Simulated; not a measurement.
# Ho2F2Zn2P2, PBE: a self-consistent calculation at fixed positions

Program: an electronic-structure code (development build), plane waves with its own PAW datasets. The cell is a known structure type with other elements put in, then strained and with its atoms displaced. It was generated, and needn't be a real material.

## Input

Lengths are in Å, energies in eV and positions fractional. Keys for the starting density, mixing and convergence are left out.

```yaml
crystal:
  lattice:
    - [4.034915, 0.016595, 0.026803]
    - [0.016595, 4.00397, 0.058049]
    - [0.05991, 0.129753, 9.215952]
  atoms:
    - { symbol: Ho, position: [0.26918, 0.21463, 0.344318] }
    - { symbol: Ho, position: [0.721096, 0.755339, 0.63619] }
    - { symbol: F, position: [0.216432, 0.826671, 0.500687] }
    - { symbol: F, position: [0.75984, 0.236647, 0.511228] }
    - { symbol: Zn, position: [0.3064, 0.748868, 0.018598] }
    - { symbol: Zn, position: [0.72683, 0.251088, 0.98316] }
    - { symbol: P, position: [0.72704, 0.746734, 0.151299] }
    - { symbol: P, position: [0.305754, 0.211413, 0.846303] }
kpoints:
  mp_grid: { grid: [5, 5, 2], shift: [0.0, 0.5, 0.0] }
magnetization:
  spin_polarized: false
scf:
  occupations: { method: fermi_dirac }
  lower_state_search: "off"
hamiltonian:
  pseudopotentials: { kind: paw }
  xc: pbe
basis:
  ecutwfc: 420
```

## Result

- Free energy: -32407.2307 eV per cell, -4050.9038 eV per atom (its zero depends on the PAW datasets)
- Energy extrapolated to zero smearing: -32406.5239 eV per cell
- Valence electrons: 90
- k-points at the start of the run: 26
- Spin: not polarised

Electrons near each atom are the smooth valence density's integral over a sphere (radii in Å: Ho 1.40, F 0.96, Zn 1.40, P 1.39). The spheres may overlap, only waves up to 11 Å⁻¹ are summed, and the values aren't ionic charges.

| Atom | Electrons |
|---|---|
| Ho 1 | 19.00 |
| Ho 2 | 18.97 |
| F 3 | 6.77 |
| F 4 | 6.74 |
| Zn 5 | 11.62 |
| Zn 6 | 11.56 |
| P 7 | 4.74 |
| P 8 | 4.68 |

Long-wave Fourier components of the smooth valence density, as its integral over the cell times exp(-iG·r), in electrons:

| h k l | d, Å | Re | Im |
|---|---|---|---|
| 0 0 1 | 9.213 | -9.59 | -1.04 |
| 0 0 2 | 4.606 | 21.1 | -2.27 |
| 1 0 0 | 4.035 | -9.42 | 0.63 |
| 0 1 0 | 4.003 | 7.95 | -0.23 |
| 1 0 1 | 3.713 | -26.4 | -1.69 |
| 0 1 1 | 3.710 | -22.6 | -2.79 |
| 1 0 -1 | 3.678 | 18.2 | -0.18 |
| 0 1 -1 | 3.634 | 11.9 | 0.81 |
| 0 0 3 | 3.071 | 26.7 | 5.64 |
| 0 1 2 | 3.065 | 34.4 | 5.33 |
| 1 0 2 | 3.055 | 25.5 | 4.78 |
| 1 0 -2 | 3.016 | -27.7 | 2.84 |
| 0 1 -2 | 2.980 | -30.5 | -0.15 |
| 1 1 0 | 2.853 | -3.15 | -6.38 |

This state isn't known to be the ground state.
